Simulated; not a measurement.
# As6Zn8Na2, a composed functional: a self-consistent calculation at fixed positions

Program: an electronic-structure code (development build), plane waves with its own PAW datasets. The cell is a known structure type with other elements put in, at an estimated volume. It was generated, and needn't be a real material.

## Input

Lengths are in Å, energies in eV and positions fractional. Keys for the starting density, mixing and convergence are left out.

```yaml
crystal:
  lattice:
    - [4.261607, 0.0, 0.0]
    - [2.130799, 3.690663, 0.0]
    - [0.0, 0.0, 22.49606]
  atoms:
    - { symbol: As, position: [0.66666, 0.66667, 0.75] }
    - { symbol: As, position: [0.33333, 0.33333, 0.25] }
    - { symbol: As, position: [0.66666, 0.66667, 0.0858] }
    - { symbol: As, position: [0.33333, 0.33333, 0.5858] }
    - { symbol: As, position: [0.66666, 0.66667, 0.4142] }
    - { symbol: As, position: [0.33333, 0.33334, 0.9142] }
    - { symbol: Zn, position: [0.66666, 0.66667, 0.61404] }
    - { symbol: Zn, position: [0.33333, 0.33333, 0.11404] }
    - { symbol: Zn, position: [0.66666, 0.66667, 0.88596] }
    - { symbol: Zn, position: [0.33333, 0.33334, 0.38596] }
    - { symbol: Zn, position: [0.66666, 0.66667, 0.19542] }
    - { symbol: Zn, position: [0.33333, 0.33333, 0.69542] }
    - { symbol: Zn, position: [0.66666, 0.66667, 0.30458] }
    - { symbol: Zn, position: [0.33333, 0.33334, 0.80458] }
    - { symbol: Na, position: [0.0, 0.0, 0.0] }
    - { symbol: Na, position: [0.0, 0.0, 0.5] }
kpoints:
  mp_grid: { grid: [5, 5, 1], shift: [0.0, 0.0, 0.0] }
magnetization:
  spin_polarized: false
scf:
  occupations: { method: fermi_dirac, width: 0.0872 }
  lower_state_search: "off"
hamiltonian:
  pseudopotentials: { kind: paw }
  xc: { exchange: r2scan, correlation: pbe }
basis:
  ecutwfc: 500
```

## Result

- Free energy: -58767.1955 eV per cell, -3672.9497 eV per atom (its zero depends on the PAW datasets)
- Energy extrapolated to zero smearing: -58767.1837 eV per cell
- Valence electrons: 204
- k-points at the start of the run: 5
- Spin: not polarised

Electrons near each atom are the smooth valence density's integral over a sphere (radii in Å: As 1.40, Zn 1.40, Na 1.40). The spheres may overlap, only waves up to 11 Å⁻¹ are summed, and the values aren't ionic charges.

| Atom | Electrons |
|---|---|
| As 1 | 14.00 |
| As 2 | 14.00 |
| As 3 | 14.23 |
| As 4 | 14.23 |
| As 5 | 14.23 |
| As 6 | 14.23 |
| Zn 7 | 11.15 |
| Zn 8 | 11.15 |
| Zn 9 | 11.15 |
| Zn 10 | 11.15 |
| Zn 11 | 11.20 |
| Zn 12 | 11.20 |
| Zn 13 | 11.20 |
| Zn 14 | 11.20 |
| Na 15 | 8.23 |
| Na 16 | 8.23 |

Long-wave Fourier components of the smooth valence density, as its integral over the cell times exp(-iG·r), in electrons:

| h k l | d, Å | Re | Im |
|---|---|---|---|
| 0 0 2 | 11.248 | -13.7 | 0.00 |
| 0 0 4 | 5.624 | -19.4 | 0.00 |
| 0 0 6 | 3.749 | -52.2 | 0.00 |
| 0 1 0 | 3.691 | -57.1 | 0.00 |
| 1 0 0 | 3.691 | -57.1 | 0.00 |
| 1 1 0 | 3.691 | -57.1 | 0.00 |
| 0 1 1 | 3.642 | 9.74 | 0.00 |
| 0 1 -1 | 3.642 | -9.74 | 0.00 |
| 1 0 1 | 3.642 | 9.74 | 0.00 |
| 1 0 -1 | 3.642 | -9.74 | 0.00 |
| 1 1 1 | 3.642 | -9.74 | 0.00 |
| 1 1 -1 | 3.642 | 9.74 | 0.00 |
| 0 1 2 | 3.507 | 26.2 | 0.00 |
| 0 1 -2 | 3.507 | 26.2 | 0.00 |

This state isn't known to be the ground state.
